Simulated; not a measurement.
# Se8Sr4Ge2, PBE: a self-consistent calculation at fixed positions

Program: an electronic-structure code (development build), plane waves with its own PAW datasets. The cell is strained, with displaced atoms. It was generated, and needn't be a real material.

## Input

Lengths are in Å, energies in eV and positions fractional. Keys for the starting density, mixing and convergence are left out.

```yaml
crystal:
  lattice:
    - [-10.661574, 0.209438, 0.20933]
    - [0.031931, -5.428859, 3.585334]
    - [-0.182782, 5.469177, 3.642692]
  atoms:
    - { symbol: Se, position: [0.425062, 0.130074, 0.562016] }
    - { symbol: Se, position: [0.575262, 0.578844, 0.107557] }
    - { symbol: Se, position: [0.087799, 0.155801, 0.58965] }
    - { symbol: Se, position: [0.930406, 0.567928, 0.133416] }
    - { symbol: Sr, position: [0.74324, 0.372622, 0.729091] }
    - { symbol: Sr, position: [0.262066, 0.767734, 0.356775] }
    - { symbol: Se, position: [0.729618, 0.853817, 0.729637] }
    - { symbol: Se, position: [0.264565, 0.694162, 0.847371] }
    - { symbol: Ge, position: [0.764678, 0.754272, 0.291886] }
    - { symbol: Ge, position: [0.260598, 0.31086, 0.759876] }
    - { symbol: Se, position: [0.745026, 0.104762, 0.268156] }
    - { symbol: Se, position: [0.24496, 0.265325, 0.12127] }
    - { symbol: Sr, position: [0.009824, 0.007206, 0.990421] }
    - { symbol: Sr, position: [0.48691, 0.03753, 0.027612] }
kpoints:
  mp_grid: { grid: [2, 3, 3], shift: [0.0, 0.0, 0.0] }
magnetization:
  spin_polarized: false
scf:
  occupations: { method: fermi_dirac }
  lower_state_search: "off"
hamiltonian:
  pseudopotentials: { kind: paw }
  xc: pbe
basis:
  ecutwfc: 420
```

## Result

- Free energy: -66535.9914 eV per cell, -4752.5708 eV per atom (its zero depends on the PAW datasets)
- Energy extrapolated to zero smearing: -66535.9914 eV per cell
- Valence electrons: 196
- k-points at the start of the run: 10
- Spin: not polarised

Electrons near each atom are the smooth valence density's integral over a sphere (radii in Å: Se 1.40, Sr 1.40, Ge 1.40). The spheres may overlap, only waves up to 11 Å⁻¹ are summed, and the values aren't ionic charges.

| Atom | Electrons |
|---|---|
| Se 1 | 15.24 |
| Se 2 | 15.05 |
| Se 3 | 15.16 |
| Se 4 | 15.22 |
| Sr 5 | 8.04 |
| Sr 6 | 8.04 |
| Se 7 | 14.95 |
| Se 8 | 15.12 |
| Ge 9 | 13.22 |
| Ge 10 | 13.41 |
| Se 11 | 15.13 |
| Se 12 | 15.11 |
| Sr 13 | 7.97 |
| Sr 14 | 8.01 |

Long-wave Fourier components of the smooth valence density, as the integral over the cell of the density times exp(-iG·r), in electrons:

| h k l | d, Å | Re | Im |
|---|---|---|---|
| 1 0 0 | 10.649 | -4.54 | -2.87 |
| 0 0 1 | 6.047 | 17.8 | -3.59 |
| 0 1 0 | 5.993 | 12.4 | -6.96 |
| 0 1 -1 | 5.446 | -37.9 | 7.58 |
| 1 0 1 | 5.388 | 27.4 | -4.55 |
| 2 0 0 | 5.324 | -47.5 | -0.03 |
| 1 1 0 | 5.250 | -33.1 | 2.62 |
| 1 -1 0 | 5.197 | 27.5 | 5.49 |
| 1 0 -1 | 5.138 | -26.8 | 0.93 |
| 1 -1 1 | 4.927 | -4.88 | 5.99 |
| 1 1 -1 | 4.774 | 3.80 | -2.75 |
| 2 0 1 | 4.110 | 9.88 | -9.37 |
| 2 1 0 | 4.004 | -2.30 | -10.6 |
| 2 -1 0 | 3.957 | 5.04 | 6.17 |

This state isn't known to be the ground state.
